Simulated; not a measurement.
# F2Tb2S2, PBE +U: a self-consistent calculation at fixed positions

Program: an electronic-structure code (development build), plane waves with its own PAW datasets. The cell is a known structure type with other elements put in, at an estimated volume. It was generated, and needn't be a real material.

## Input

Lengths are in Å, energies in eV and positions fractional. Keys for the starting density, mixing and convergence are left out.

```yaml
crystal:
  lattice:
    - [4.003477, 0.0, 0.0]
    - [0.0, 4.003477, 0.0]
    - [0.0, 0.0, 6.907033]
  atoms:
    - { symbol: F, position: [0.75, 0.25, 0.0] }
    - { symbol: F, position: [0.25, 0.75, 0.0] }
    - { symbol: Tb, position: [0.25, 0.25, 0.2305], spin: 6.0 }
    - { symbol: Tb, position: [0.75, 0.75, 0.7695], spin: 6.0 }
    - { symbol: S, position: [0.25, 0.25, 0.648] }
    - { symbol: S, position: [0.75, 0.75, 0.352] }
kpoints:
  mp_grid: { grid: [5, 5, 3], shift: [0.5, 0.5, 0.5] }
magnetization:
  spin_polarized: true
scf:
  occupations: { method: fermi_dirac }
hamiltonian:
  pseudopotentials: { kind: paw }
  xc: pbe
  hubbard:
    projectors: all-electron-ortho-atomic
    sites: [{ species: Tb, l: f, u_eff: 4.96 }]
    double_counting: amf
basis:
  ecutwfc: 420
```

## Result

- Free energy: -23328.5393 eV per cell, -3888.0899 eV per atom (its zero depends on the PAW datasets)
- Energy extrapolated to zero smearing: -23328.5379 eV per cell
- Valence electrons: 64
- k-points at the start of the run: 38 (the crystal's symmetry wasn't imposed)
- Spin: collinear, with every site's spin moment under 0.01 μB

Electrons near each atom are the smooth valence density's integral over a sphere (radii in Å: F 0.96, Tb 1.40, S 1.32). The spheres may overlap, only waves up to 11 Å⁻¹ are summed, and the values aren't ionic charges.

| Atom | Electrons |
|---|---|
| F 1 | 6.70 |
| F 2 | 6.70 |
| Tb 3 | 16.48 |
| Tb 4 | 16.48 |
| S 5 | 5.36 |
| S 6 | 5.36 |

Long-wave Fourier components of the smooth valence density, as its integral over the cell times exp(-iG·r), in electrons:

| h k l | d, Å | Re | Im |
|---|---|---|---|
| 0 0 1 | 6.907 | 11.2 | 0.00 |
| 0 1 1 | 3.464 | -19.7 | 0.00 |
| 0 1 -1 | 3.464 | 19.7 | 0.00 |
| 1 0 1 | 3.464 | -19.7 | 0.00 |
| 1 0 -1 | 3.464 | 19.7 | 0.00 |
| 0 0 2 | 3.454 | -14.7 | 0.00 |
| 1 1 0 | 2.831 | -16.1 | 0.00 |
| 1 -1 0 | 2.831 | 16.1 | 0.00 |
| 1 1 1 | 2.619 | 10.1 | 0.00 |
| 1 1 -1 | 2.619 | 10.1 | 0.00 |
| 1 -1 1 | 2.619 | -10.1 | 0.00 |
| 1 -1 -1 | 2.619 | -10.1 | 0.00 |
| 0 1 2 | 2.615 | -8.79 | 0.00 |
| 0 1 -2 | 2.615 | 8.79 | 0.00 |

This state isn't known to be the ground state. An open f shell has many self-consistent states, and a run often ends in a higher one.
